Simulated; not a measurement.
# IYbBi2O4, r2SCAN: a self-consistent calculation at fixed positions

Program: an electronic-structure code (development build), plane waves with its own PAW datasets. The cell is strained, with displaced atoms. It was generated, and needn't be a real material.

## Input

Lengths are in Å, energies in eV and positions fractional. Keys for the starting density, mixing and convergence are left out.

```yaml
crystal:
  lattice:
    - [3.745407, -0.006252, 0.011858]
    - [-0.006252, 3.794769, 0.000956]
    - [0.029218, 0.002355, 9.494802]
  symmetry: { detect: false, time_reversal: true }
  atoms:
    - { symbol: I, position: [0.930586, 0.001741, 0.510312] }
    - { symbol: Yb, position: [0.019468, 0.983394, 0.989771], spin: 1.0 }
    - { symbol: Bi, position: [0.555096, 0.445262, 0.739963] }
    - { symbol: Bi, position: [0.556105, 0.481136, 0.257302] }
    - { symbol: O, position: [0.485585, 0.921226, 0.903113] }
    - { symbol: O, position: [0.964742, 0.582, 0.858368] }
    - { symbol: O, position: [0.546979, 0.009173, 0.11722] }
    - { symbol: O, position: [0.087313, 0.550967, 0.127056] }
kpoints:
  mp_grid: { grid: [5, 5, 2], shift: [0.5, 0.0, 0.0] }
magnetization:
  spin_polarized: true
  magnetic_field: 18.76
scf:
  occupations: { method: fermi_dirac }
  lower_state_search: "off"
hamiltonian:
  pseudopotentials: { kind: paw }
  xc: r2scan
basis:
  ecutwfc: 500
```

## Result

- Free energy: -48430.8121 eV per cell, -6053.8515 eV per atom (its zero depends on the PAW datasets)
- Energy extrapolated to zero smearing: -48430.8082 eV per cell
- Valence electrons: 95
- k-points at the start of the run: 26
- Spin: collinear
- Total spin moment of the cell: about 1.0 μB

Electrons near each atom are the smooth valence density's integral over a sphere (radii in Å: I 1.40, Yb 1.40, Bi 1.40, O 0.95). The spheres may overlap, only waves up to 11 Å⁻¹ are summed, and the values aren't ionic charges. The spin moments are the program's own, from other spheres that don't overlap.

| Atom | Electrons | Spin moment, μB |
|---|---|---|
| I 1 | 15.19 | 0.00 |
| Yb 2 | 22.77 | 0.90 |
| Bi 3 | 12.83 | 0.00 |
| Bi 4 | 12.72 | 0.00 |
| O 5 | 5.80 | 0.04 |
| O 6 | 5.85 | 0.01 |
| O 7 | 5.73 | 0.04 |
| O 8 | 5.74 | 0.01 |

Long-wave Fourier components of the smooth valence density, as its integral over the cell times exp(-iG·r), in electrons:

| h k l | d, Å | Re | Im |
|---|---|---|---|
| 0 0 1 | 9.495 | 22.3 | 2.24 |
| 0 0 2 | 4.747 | 12.4 | -0.03 |
| 0 1 0 | 3.795 | 12.1 | 3.65 |
| 1 0 0 | 3.745 | 10.5 | 8.78 |
| 0 1 1 | 3.524 | 8.11 | 8.09 |
| 0 1 -1 | 3.523 | 8.97 | 5.01 |
| 1 0 1 | 3.491 | 5.26 | -4.91 |
| 1 0 -1 | 3.477 | 8.23 | -10.6 |
| 0 0 3 | 3.165 | -2.72 | 5.10 |
| 0 1 2 | 2.965 | 40.0 | 5.85 |
| 0 1 -2 | 2.963 | 47.2 | 4.58 |
| 1 0 2 | 2.949 | 35.6 | -1.50 |
| 1 0 -2 | 2.932 | 37.0 | -4.71 |
| 1 -1 0 | 2.670 | 19.3 | -6.24 |

This state isn't known to be the ground state.
